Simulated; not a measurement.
# F6S2K2, r2SCAN: a self-consistent calculation at fixed positions

Program: an electronic-structure code (development build), plane waves with its own PAW datasets. The cell is a known structure type with other elements put in, at an estimated volume. It was generated, and needn't be a real material.

## Input

Lengths are in Å, energies in eV and positions fractional. Keys for the starting density, mixing and convergence are left out.

```yaml
crystal:
  lattice:
    - [-0.385936, 5.990675, 0.0]
    - [2.804078, 2.995338, 4.411121]
    - [2.804078, 2.995338, -4.411121]
  atoms:
    - { symbol: F, position: [0.963, 0.239, 0.239] }
    - { symbol: F, position: [0.037, 0.761, 0.761] }
    - { symbol: F, position: [0.5, 0.2305, 0.7695] }
    - { symbol: F, position: [0.5, 0.7695, 0.2305] }
    - { symbol: F, position: [0.442, 0.278, 0.278] }
    - { symbol: F, position: [0.558, 0.722, 0.722] }
    - { symbol: S, position: [0.5, 0.5, 0.5] }
    - { symbol: K, position: [0.0, 0.2516, 0.7484] }
    - { symbol: K, position: [0.0, 0.7484, 0.2516] }
    - { symbol: S, position: [0.5, 0.0, 0.0] }
kpoints:
  mp_grid: { grid: [4, 4, 4], shift: [0.5, 0.0, 0.0] }
magnetization:
  spin_polarized: false
scf:
  occupations: { method: fermi_dirac }
  lower_state_search: "off"
hamiltonian:
  pseudopotentials: { kind: paw }
  xc: r2scan
basis:
  ecutwfc: 500
```

## Result

- Free energy: -9752.7715 eV per cell, -975.2771 eV per atom (its zero depends on the PAW datasets)
- Energy extrapolated to zero smearing: -9752.7109 eV per cell
- Valence electrons: 72
- k-points at the start of the run: 20
- Spin: not polarised

Electrons near each atom are the smooth valence density's integral over a sphere (radii in Å: F 0.96, S 1.32, K 1.40). The spheres may overlap, only waves up to 11 Å⁻¹ are summed, and the values aren't ionic charges.

| Atom | Electrons |
|---|---|
| F 1 | 6.64 |
| F 2 | 6.64 |
| F 3 | 6.64 |
| F 4 | 6.64 |
| F 5 | 6.65 |
| F 6 | 6.65 |
| S 7 | 4.99 |
| K 8 | 7.79 |
| K 9 | 7.79 |
| S 10 | 5.00 |

Long-wave Fourier components of the smooth valence density, as its integral over the cell times exp(-iG·r), in electrons:

| h k l | d, Å | Re | Im |
|---|---|---|---|
| 1 0 1 | 4.956 | -0.27 | 0.00 |
| 1 1 0 | 4.956 | -0.27 | 0.00 |
| 0 0 1 | 4.951 | 0.09 | 0.00 |
| 0 1 0 | 4.951 | 0.09 | 0.00 |
| 0 1 -1 | 4.411 | 7.46 | 0.00 |
| 1 0 0 | 4.376 | -6.55 | 0.00 |
| 1 1 1 | 4.103 | -6.29 | 0.00 |
| 1 1 -1 | 3.107 | -4.03 | 0.00 |
| 1 -1 1 | 3.107 | -4.03 | 0.00 |
| 1 0 2 | 3.004 | -3.59 | 0.00 |
| 1 2 0 | 3.004 | -3.59 | 0.00 |
| 2 1 1 | 2.995 | 6.68 | 0.00 |
| 0 1 1 | 2.991 | 4.77 | 0.00 |
| 1 2 -1 | 2.640 | 4.82 | 0.00 |

This state isn't known to be the ground state.
